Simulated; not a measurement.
# NaRhRb2F6, r2SCAN: a self-consistent calculation at fixed positions

Program: an electronic-structure code (development build), plane waves with its own PAW datasets. The cell is strained, with displaced atoms. It was generated, and needn't be a real material.

## Input

Lengths are in Å, energies in eV and positions fractional. Keys for the starting density, mixing and convergence are left out.

```yaml
crystal:
  lattice:
    - [-0.005687, 4.469829, 4.269106]
    - [4.424808, -0.086431, 4.349849]
    - [4.310843, 4.436608, 0.027534]
  atoms:
    - { symbol: Na, position: [0.512971, 0.521321, 0.481488] }
    - { symbol: Rh, position: [0.014359, 0.996227, 0.00274] }
    - { symbol: Rb, position: [0.252642, 0.239161, 0.252259] }
    - { symbol: Rb, position: [0.760935, 0.729868, 0.753659] }
    - { symbol: F, position: [0.738213, 0.241043, 0.253664] }
    - { symbol: F, position: [0.242352, 0.73623, 0.257102] }
    - { symbol: F, position: [0.245638, 0.762092, 0.750469] }
    - { symbol: F, position: [0.770132, 0.252492, 0.746582] }
    - { symbol: F, position: [0.255667, 0.238267, 0.740226] }
    - { symbol: F, position: [0.760513, 0.763173, 0.229443] }
kpoints:
  mp_grid: { grid: [4, 4, 4], shift: [0.5, 0.5, 0.5] }
magnetization:
  spin_polarized: false
scf:
  occupations: { method: methfessel_paxton, width: 0.0294 }
  lower_state_search: "off"
hamiltonian:
  pseudopotentials: { kind: paw }
  xc: r2scan
basis:
  ecutwfc: 500
```

## Result

- Free energy: -19326.2668 eV per cell, -1932.6267 eV per atom (its zero depends on the PAW datasets)
- Energy extrapolated to zero smearing: -19326.2668 eV per cell
- Valence electrons: 86
- k-points at the start of the run: 32
- Spin: not polarised

Electrons near each atom are the smooth valence density's integral over a sphere (radii in Å: Na 1.40, Rh 1.40, Rb 1.40, F 0.96). The spheres may overlap, only waves up to 11 Å⁻¹ are summed, and the values aren't ionic charges.

| Atom | Electrons |
|---|---|
| Na 1 | 8.50 |
| Rh 2 | 15.78 |
| Rb 3 | 7.45 |
| Rb 4 | 7.45 |
| F 5 | 6.67 |
| F 6 | 6.67 |
| F 7 | 6.68 |
| F 8 | 6.66 |
| F 9 | 6.69 |
| F 10 | 6.70 |

Long-wave Fourier components of the smooth valence density, as its integral over the cell times exp(-iG·r), in electrons:

| h k l | d, Å | Re | Im |
|---|---|---|---|
| 0 1 0 | 5.172 | 7.09 | 1.27 |
| 1 0 0 | 5.044 | 7.44 | -0.67 |
| 1 1 1 | 5.041 | 9.27 | -0.35 |
| 0 0 1 | 4.996 | 6.04 | -1.08 |
| 1 0 1 | 4.495 | 21.4 | 1.28 |
| 0 1 1 | 4.369 | 21.4 | 0.76 |
| 1 1 0 | 4.295 | 21.0 | -1.95 |
| 1 -1 0 | 3.175 | 15.2 | -2.51 |
| 0 1 -1 | 3.123 | 14.9 | 0.40 |
| 1 2 1 | 3.101 | 14.8 | -1.43 |
| 1 1 2 | 3.092 | 14.8 | 0.82 |
| 2 1 1 | 3.087 | 14.8 | -1.54 |
| 1 0 -1 | 3.025 | 14.5 | -1.69 |
| 1 -1 1 | 2.728 | 5.26 | -2.35 |

This state isn't known to be the ground state.
